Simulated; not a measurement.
# GdRe2, a composed functional: a self-consistent calculation at fixed positions

Program: an electronic-structure code (development build), plane waves with its own PAW datasets. The cell is a known structure type with other elements put in, then strained and with its atoms displaced. It was generated, and needn't be a real material.

## Input

Lengths are in Å, energies in eV and positions fractional. Keys for the starting density, mixing and convergence are left out.

```yaml
crystal:
  lattice:
    - [-0.019904, 3.636895, 0.007476]
    - [3.685957, -0.019904, 0.032435]
    - [1.793641, 1.799418, -4.494295]
  atoms:
    - { symbol: Gd, position: [0.024089, 0.004356, 0.012854] }
    - { symbol: Re, position: [0.312732, 0.261281, 0.340029] }
    - { symbol: Re, position: [0.661737, 0.681824, 0.640143] }
kpoints:
  mp_grid: { grid: [5, 5, 4], shift: [0.0, 0.0, 0.0] }
magnetization:
  spin_polarized: false
scf:
  occupations: { method: tetrahedron }
  lower_state_search: "off"
hamiltonian:
  pseudopotentials: { kind: paw }
  xc:
    exchange: { pbe: { weight: 1.0, kappa: 0.95, mu: 0.2665 } }
    correlation: { pbe: { weight: 1.0, beta: 0.0762 } }
basis:
  ecutwfc: 420
```

## Result

- Free energy: -31249.1918 eV per cell, -10416.3973 eV per atom (its zero depends on the PAW datasets)
- Valence electrons: 48
- k-points at the start of the run: 51
- Spin: not polarised

Electrons near each atom are the smooth valence density's integral over a sphere (radii in Å: Gd 1.40, Re 1.40). The spheres may overlap, only waves up to 11 Å⁻¹ are summed, and the values aren't ionic charges.

| Atom | Electrons |
|---|---|
| Gd 1 | 16.17 |
| Re 2 | 13.47 |
| Re 3 | 13.41 |

Long-wave Fourier components of the smooth valence density, as its integral over the cell times exp(-iG·r), in electrons:

| h k l | d, Å | Re | Im |
|---|---|---|---|
| 0 0 1 | 4.514 | 0.51 | -1.97 |
| 0 1 0 | 3.433 | 7.25 | -1.15 |
| 0 1 1 | 3.391 | 0.03 | -4.12 |
| 1 0 0 | 3.378 | 3.06 | -2.43 |
| 1 0 1 | 3.368 | 3.03 | -3.86 |
| 1 -1 0 | 2.603 | 22.5 | -2.46 |
| 1 1 1 | 2.575 | 21.3 | 1.86 |
| 0 1 -1 | 2.351 | 19.1 | 1.73 |
| 1 0 -1 | 2.323 | 19.5 | -0.36 |
| 1 0 2 | 2.314 | 18.7 | -0.14 |
| 0 1 2 | 2.311 | 18.7 | 1.92 |
| 1 -1 1 | 2.264 | -0.82 | -1.30 |
| 0 0 2 | 2.257 | 4.36 | -1.65 |
| 1 1 0 | 2.251 | -0.46 | -3.50 |

A later search on this cell and these settings reached a state 1.4 meV per atom lower, so the state above isn't the ground state.
